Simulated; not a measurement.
# Fe2S8In4, BLYP: a self-consistent calculation at fixed positions

Program: an electronic-structure code (development build), plane waves with its own PAW datasets. The cell is a crystal's, with a point defect. It was generated, and needn't be a real material.

## Input

Lengths are in Å, energies in eV and positions fractional. Keys for the starting density, mixing and convergence are left out.

```yaml
crystal:
  lattice:
    - [-0.000495, 5.23939, 5.242062]
    - [5.251188, -0.002361, 5.243928]
    - [5.248002, 5.238069, 0.000826]
  atoms:
    - { symbol: Fe, position: [0.016994, 0.0215, 0.967833] }
    - { symbol: S, position: [0.230296, 0.237223, 0.274157] }
    - { symbol: In, position: [0.608261, 0.664989, 0.635914] }
    - { symbol: In, position: [0.168969, 0.61536, 0.608538] }
    - { symbol: In, position: [0.593103, 0.647416, 0.08726] }
    - { symbol: In, position: [0.636288, 0.133694, 0.63588] }
    - { symbol: S, position: [0.375999, 0.347627, 0.392829] }
    - { symbol: S, position: [0.374967, 0.901907, 0.890622] }
    - { symbol: S, position: [0.408912, 0.372731, 0.840956] }
    - { symbol: S, position: [0.83813, 0.381625, 0.89385] }
    - { symbol: S, position: [0.826771, 0.377924, 0.439446] }
    - { symbol: S, position: [0.832072, 0.90373, 0.886985] }
    - { symbol: S, position: [0.37358, 0.861735, 0.361919] }
    - { symbol: Fe, position: [0.887578, 0.878783, 0.388924] }
kpoints:
  mp_grid: { grid: [3, 3, 3], shift: [0.0, 0.0, 0.0] }
magnetization:
  spin_polarized: false
scf:
  occupations: { method: fermi_dirac, width: 0.0218 }
  lower_state_search: "off"
hamiltonian:
  pseudopotentials: { kind: paw }
  xc: blyp
basis:
  ecutwfc: 420
```

## Result

- Free energy: -38678.1909 eV per cell, -2762.7279 eV per atom (its zero depends on the PAW datasets)
- Energy extrapolated to zero smearing: -38678.1690 eV per cell
- Valence electrons: 132
- k-points at the start of the run: 14
- Spin: not polarised

Electrons near each atom are the smooth valence density's integral over a sphere (radii in Å: Fe 1.40, S 1.32, In 1.40). The spheres may overlap, only waves up to 11 Å⁻¹ are summed, and the values aren't ionic charges.

| Atom | Electrons |
|---|---|
| Fe 1 | 15.70 |
| S 2 | 5.16 |
| In 3 | 11.59 |
| In 4 | 11.62 |
| In 5 | 11.74 |
| In 6 | 11.94 |
| S 7 | 5.34 |
| S 8 | 5.67 |
| S 9 | 5.45 |
| S 10 | 5.44 |
| S 11 | 5.39 |
| S 12 | 5.42 |
| S 13 | 5.44 |
| Fe 14 | 15.37 |

Long-wave Fourier components of the smooth valence density, as its integral over the cell times exp(-iG·r), in electrons:

| h k l | d, Å | Re | Im |
|---|---|---|---|
| 0 1 0 | 6.058 | 10.0 | 15.8 |
| 1 0 0 | 6.055 | -0.62 | 14.7 |
| 1 1 1 | 6.055 | 4.49 | -21.9 |
| 0 0 1 | 6.053 | -8.84 | 11.5 |
| 0 1 1 | 5.250 | 11.8 | -8.20 |
| 1 1 0 | 5.243 | 14.9 | 5.26 |
| 1 0 1 | 5.240 | 1.34 | -9.09 |
| 1 2 1 | 3.711 | 25.7 | -0.47 |
| 1 -1 0 | 3.710 | 24.4 | 6.64 |
| 1 0 -1 | 3.709 | 7.24 | 3.30 |
| 1 1 2 | 3.707 | 7.59 | -1.84 |
| 0 1 -1 | 3.707 | 6.06 | -1.05 |
| 2 1 1 | 3.706 | 23.8 | 1.71 |
| 0 2 1 | 3.166 | 31.3 | 3.83 |

This state isn't known to be the ground state.
